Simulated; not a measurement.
# OsTi, a composed functional: a self-consistent calculation at fixed positions

Program: an electronic-structure code (development build), plane waves with its own PAW datasets. The cell is strained, with displaced atoms. It was generated, and needn't be a real material.

## Input

Lengths are in Å, energies in eV and positions fractional. Keys for the starting density, mixing and convergence are left out.

```yaml
crystal:
  lattice:
    - [3.091087, 0.063228, 0.01894]
    - [0.063228, 3.090802, -0.042744]
    - [0.01894, -0.042744, 3.033719]
  atoms:
    - { symbol: Os, position: [0.011508, 0.995249, 0.992825], spin: 2.0 }
    - { symbol: Ti, position: [0.510392, 0.460216, 0.484671], spin: 1.0 }
kpoints:
  mp_grid: { grid: [4, 4, 4], shift: [0, 0, 0] }
magnetization:
  spin_polarized: true
scf:
  occupations: { method: cold, width: 0.1517 }
hamiltonian:
  pseudopotentials: { kind: paw }
  xc:
    exchange: hjs_pbesol
    correlation: pbesol
    exx: { coeff: 0.348, omega: 0.295 }
basis:
  ecutwfc: 420
```

## Result

The hybrid ran on the mesh above. Its free energy and density were then corrected to a 6×6×6 mesh, by adding the change that a PBEsol run showed between the two meshes.

- Free energy: -13786.1646 eV per cell, -6893.0823 eV per atom (its zero depends on the PAW datasets)
- Valence electrons: 28
- k-points at the start of the run: 36
- Spin: collinear, with every site's spin moment under 0.01 μB

Electrons near each atom are the smooth valence density's integral over a sphere (radii in Å: Os 1.40, Ti 1.40). The spheres may overlap, only waves up to 11 Å⁻¹ are summed, and the values aren't ionic charges.

| Atom | Electrons |
|---|---|
| Os 1 | 15.07 |
| Ti 2 | 11.31 |

Long-wave Fourier components of the smooth valence density, as its integral over the cell times exp(-iG·r), in electrons:

| h k l | d, Å | Re | Im |
|---|---|---|---|
| 1 0 0 | 3.089 | 1.99 | -0.19 |
| 0 1 0 | 3.088 | 2.19 | -1.58 |
| 0 0 1 | 3.033 | 1.92 | -0.30 |
| 1 1 0 | 2.230 | 11.4 | 0.73 |
| 0 1 -1 | 2.195 | 11.1 | 0.72 |
| 1 0 1 | 2.179 | 11.1 | 0.00 |
| 1 0 -1 | 2.150 | 10.7 | -1.50 |
| 1 -1 0 | 2.140 | 10.5 | -2.16 |
| 0 1 1 | 2.134 | 10.4 | 2.14 |
| 1 1 -1 | 1.806 | -0.02 | -0.71 |
| 1 1 1 | 1.787 | 0.11 | -1.10 |
| 1 -1 1 | 1.773 | 0.02 | 0.64 |
| 1 -1 -1 | 1.725 | 0.14 | 0.97 |
| 2 0 0 | 1.544 | 5.75 | -0.79 |

This state isn't known to be the ground state.
